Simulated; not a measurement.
# I4Te4, PBE with spin-orbit coupling: a self-consistent calculation at fixed positions

Program: an electronic-structure code (development build), plane waves with its own PAW datasets. The cell is strained, with displaced atoms. It was generated, and needn't be a real material.

## Input

Lengths are in Å, energies in eV and positions fractional. Keys for the starting density, mixing and convergence are left out.

```yaml
crystal:
  lattice:
    - [-0.01258, 4.178584, 0.016046]
    - [7.609633, -2.11243, 0.091279]
    - [-0.414228, 2.053927, -9.290433]
  atoms:
    - { symbol: I, position: [0.658232, 0.116424, 0.804487] }
    - { symbol: I, position: [0.319938, 0.885343, 0.176187] }
    - { symbol: Te, position: [0.904736, 0.666852, 0.827411] }
    - { symbol: Te, position: [0.031115, 0.310887, 0.163664] }
    - { symbol: I, position: [0.111411, 0.790021, 0.556262] }
    - { symbol: I, position: [0.873985, 0.22786, 0.443495] }
    - { symbol: Te, position: [0.283888, 0.447114, 0.819899] }
    - { symbol: Te, position: [0.683795, 0.572772, 0.190355] }
kpoints:
  mp_grid: { grid: [5, 3, 2], shift: [0.0, 0.0, 0.0] }
magnetization:
  noncollinear: true
  spin_orbit: true
scf:
  occupations: { method: fermi_dirac }
hamiltonian:
  pseudopotentials: { kind: paw_fr }
  xc: pbe
basis:
  ecutwfc: 420
```

## Result

- Free energy: -57994.2874 eV per cell, -7249.2859 eV per atom (its zero depends on the PAW datasets)
- Energy extrapolated to zero smearing: -57994.2737 eV per cell
- Valence electrons: 132
- k-points at the start of the run: 16
- Spin: spinor wavefunctions, with every site's spin moment under 0.01 μB

Electrons near each atom are the smooth valence density's integral over a sphere (radii in Å: I 1.40, Te 1.40). The spheres may overlap, only waves up to 11 Å⁻¹ are summed, and the values aren't ionic charges.

| Atom | Electrons |
|---|---|
| I 1 | 15.04 |
| I 2 | 15.04 |
| Te 3 | 14.12 |
| Te 4 | 14.01 |
| I 5 | 15.05 |
| I 6 | 15.05 |
| Te 7 | 14.10 |
| Te 8 | 13.97 |

Long-wave Fourier components of the smooth valence density, as its integral over the cell times exp(-iG·r), in electrons:

| h k l | d, Å | Re | Im |
|---|---|---|---|
| 0 0 1 | 9.292 | 8.98 | 0.78 |
| 0 1 0 | 7.592 | -9.96 | 0.30 |
| 0 1 -1 | 6.050 | -8.83 | 1.55 |
| 0 1 1 | 5.722 | -15.8 | -0.26 |
| 0 0 2 | 4.646 | -27.5 | -1.80 |
| 0 1 -2 | 4.067 | -6.02 | 4.24 |
| 1 -1 1 | 3.950 | 11.7 | 1.47 |
| 1 0 0 | 3.950 | 19.5 | 3.47 |
| 1 -1 0 | 3.937 | -22.4 | -0.79 |
| 1 0 1 | 3.913 | -15.6 | -1.85 |
| 0 1 2 | 3.866 | 26.3 | -5.17 |
| 0 2 0 | 3.796 | -17.0 | -1.41 |
| 0 2 -1 | 3.586 | 1.77 | -5.35 |
| 0 2 1 | 3.446 | 38.2 | 1.78 |

This state isn't known to be the ground state.
